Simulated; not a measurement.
# Cd4Ca2, PBE: a self-consistent calculation at fixed positions

Program: an electronic-structure code (development build), plane waves with its own PAW datasets. The cell is a known structure type with other elements put in, then strained and with its atoms displaced. It was generated, and needn't be a real material.

## Input

Lengths are in Å, energies in eV and positions fractional. Keys for the starting density, mixing and convergence are left out.

```yaml
crystal:
  lattice:
    - [3.995077, -0.024606, -0.000856]
    - [-0.024606, 4.023546, -0.001716]
    - [-0.001749, -0.003506, 8.250974]
  atoms:
    - { symbol: Cd, position: [0.039679, 0.0208, 0.028082] }
    - { symbol: Cd, position: [0.497863, 0.433179, 0.01447] }
    - { symbol: Cd, position: [0.440756, 0.033266, 0.634618] }
    - { symbol: Cd, position: [0.048209, 0.539237, 0.354232] }
    - { symbol: Ca, position: [0.45133, 0.975373, 0.296248] }
    - { symbol: Ca, position: [0.97203, 0.430103, 0.736884] }
kpoints:
  mp_grid: { grid: [5, 5, 2], shift: [0.0, 0.0, 0.0] }
magnetization:
  spin_polarized: false
scf:
  occupations: { method: fermi_dirac }
  lower_state_search: "off"
hamiltonian:
  pseudopotentials: { kind: paw }
  xc: pbe
basis:
  ecutwfc: 420
```

## Result

- Free energy: -36648.8440 eV per cell, -6108.1407 eV per atom (its zero depends on the PAW datasets)
- Energy extrapolated to zero smearing: -36648.7950 eV per cell
- Valence electrons: 100
- k-points at the start of the run: 26
- Spin: not polarised

Electrons near each atom are the smooth valence density's integral over a sphere (radii in Å: Cd 1.40, Ca 1.40). The spheres may overlap, only waves up to 11 Å⁻¹ are summed, and the values aren't ionic charges.

| Atom | Electrons |
|---|---|
| Cd 1 | 19.00 |
| Cd 2 | 18.98 |
| Cd 3 | 18.88 |
| Cd 4 | 18.91 |
| Ca 5 | 8.82 |
| Ca 6 | 8.65 |

Long-wave Fourier components of the smooth valence density, as its integral over the cell times exp(-iG·r), in electrons:

| h k l | d, Å | Re | Im |
|---|---|---|---|
| 0 0 1 | 8.251 | 9.97 | -5.51 |
| 0 0 2 | 4.125 | 11.8 | -6.10 |
| 0 1 0 | 4.023 | 1.98 | -9.81 |
| 1 0 0 | 3.995 | 0.05 | -15.4 |
| 0 1 -1 | 3.618 | -9.27 | -17.5 |
| 0 1 1 | 3.615 | 6.86 | 0.99 |
| 1 0 -1 | 3.596 | 4.26 | 13.8 |
| 1 0 1 | 3.595 | -1.98 | -7.84 |
| 0 1 -2 | 2.882 | 10.7 | 17.7 |
| 0 1 2 | 2.879 | -5.68 | -29.2 |
| 1 0 -2 | 2.870 | -2.60 | -19.5 |
| 1 0 2 | 2.869 | -4.67 | 17.1 |
| 1 -1 0 | 2.852 | -9.40 | -12.5 |
| 1 1 0 | 2.818 | -9.08 | -0.10 |

This state isn't known to be the ground state.
